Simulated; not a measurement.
# Si2In4S8, a composed functional: a self-consistent calculation at fixed positions

Program: an electronic-structure code (development build), plane waves with its own PAW datasets. The cell is a known structure type with other elements put in, then strained and with its atoms displaced. It was generated, and needn't be a real material.

## Input

Lengths are in Å, energies in eV and positions fractional. Keys for the starting density, mixing and convergence are left out.

```yaml
crystal:
  lattice:
    - [0.016084, 5.342632, 5.188361]
    - [5.318947, 0.028868, 5.175577]
    - [5.345073, 5.355975, 0.002742]
  atoms:
    - { symbol: Si, position: [0.994609, 0.995637, 0.999834] }
    - { symbol: Si, position: [0.245398, 0.242551, 0.265949] }
    - { symbol: In, position: [0.621609, 0.61995, 0.634491] }
    - { symbol: In, position: [0.116805, 0.636252, 0.618531] }
    - { symbol: In, position: [0.627436, 0.632811, 0.12499] }
    - { symbol: In, position: [0.625534, 0.124728, 0.618726] }
    - { symbol: S, position: [0.396597, 0.392625, 0.37967] }
    - { symbol: S, position: [0.411827, 0.877261, 0.846998] }
    - { symbol: S, position: [0.369052, 0.396274, 0.835277] }
    - { symbol: S, position: [0.868623, 0.412503, 0.871069] }
    - { symbol: S, position: [0.844912, 0.389926, 0.382486] }
    - { symbol: S, position: [0.848961, 0.871439, 0.859926] }
    - { symbol: S, position: [0.390538, 0.828075, 0.390098] }
    - { symbol: S, position: [0.851937, 0.865177, 0.417615] }
kpoints:
  mp_grid: { grid: [3, 3, 3], shift: [0.0, 0.0, 0.5] }
magnetization:
  spin_polarized: false
scf:
  occupations: { method: fermi_dirac }
  lower_state_search: "off"
hamiltonian:
  pseudopotentials: { kind: paw }
  xc: { exchange: r2scan, correlation: pbesol }
basis:
  ecutwfc: 500
```

## Result

- Free energy: -31038.8799 eV per cell, -2217.0628 eV per atom (its zero depends on the PAW datasets)
- Energy extrapolated to zero smearing: -31038.8481 eV per cell
- Valence electrons: 108
- k-points at the start of the run: 14
- Spin: not polarised

Electrons near each atom are the smooth valence density's integral over a sphere (radii in Å: Si 1.40, In 1.40, S 1.32). The spheres may overlap, only waves up to 11 Å⁻¹ are summed, and the values aren't ionic charges.

| Atom | Electrons |
|---|---|
| Si 1 | 2.88 |
| Si 2 | 2.89 |
| In 3 | 11.55 |
| In 4 | 11.62 |
| In 5 | 11.63 |
| In 6 | 11.65 |
| S 7 | 5.52 |
| S 8 | 5.53 |
| S 9 | 5.47 |
| S 10 | 5.50 |
| S 11 | 5.51 |
| S 12 | 5.57 |
| S 13 | 5.55 |
| S 14 | 5.55 |

Long-wave Fourier components of the smooth valence density, as its integral over the cell times exp(-iG·r), in electrons:

| h k l | d, Å | Re | Im |
|---|---|---|---|
| 1 1 1 | 6.113 | -16.7 | -16.7 |
| 0 0 1 | 6.109 | -16.6 | 16.0 |
| 1 0 0 | 6.089 | -15.7 | 16.6 |
| 0 1 0 | 6.069 | -15.2 | 16.8 |
| 1 0 1 | 5.335 | 0.50 | 0.18 |
| 0 1 1 | 5.324 | -0.99 | 0.33 |
| 1 1 0 | 5.181 | -0.82 | 0.04 |
| 1 1 2 | 3.783 | 4.08 | 1.70 |
| 1 -1 0 | 3.753 | 3.81 | 0.63 |
| 2 1 1 | 3.722 | 3.99 | -0.38 |
| 1 0 -1 | 3.716 | 3.88 | 0.42 |
| 0 1 -1 | 3.711 | 3.83 | -0.79 |
| 1 2 1 | 3.709 | 4.10 | -1.89 |
| 2 1 2 | 3.217 | 11.8 | -12.9 |

This state isn't known to be the ground state.
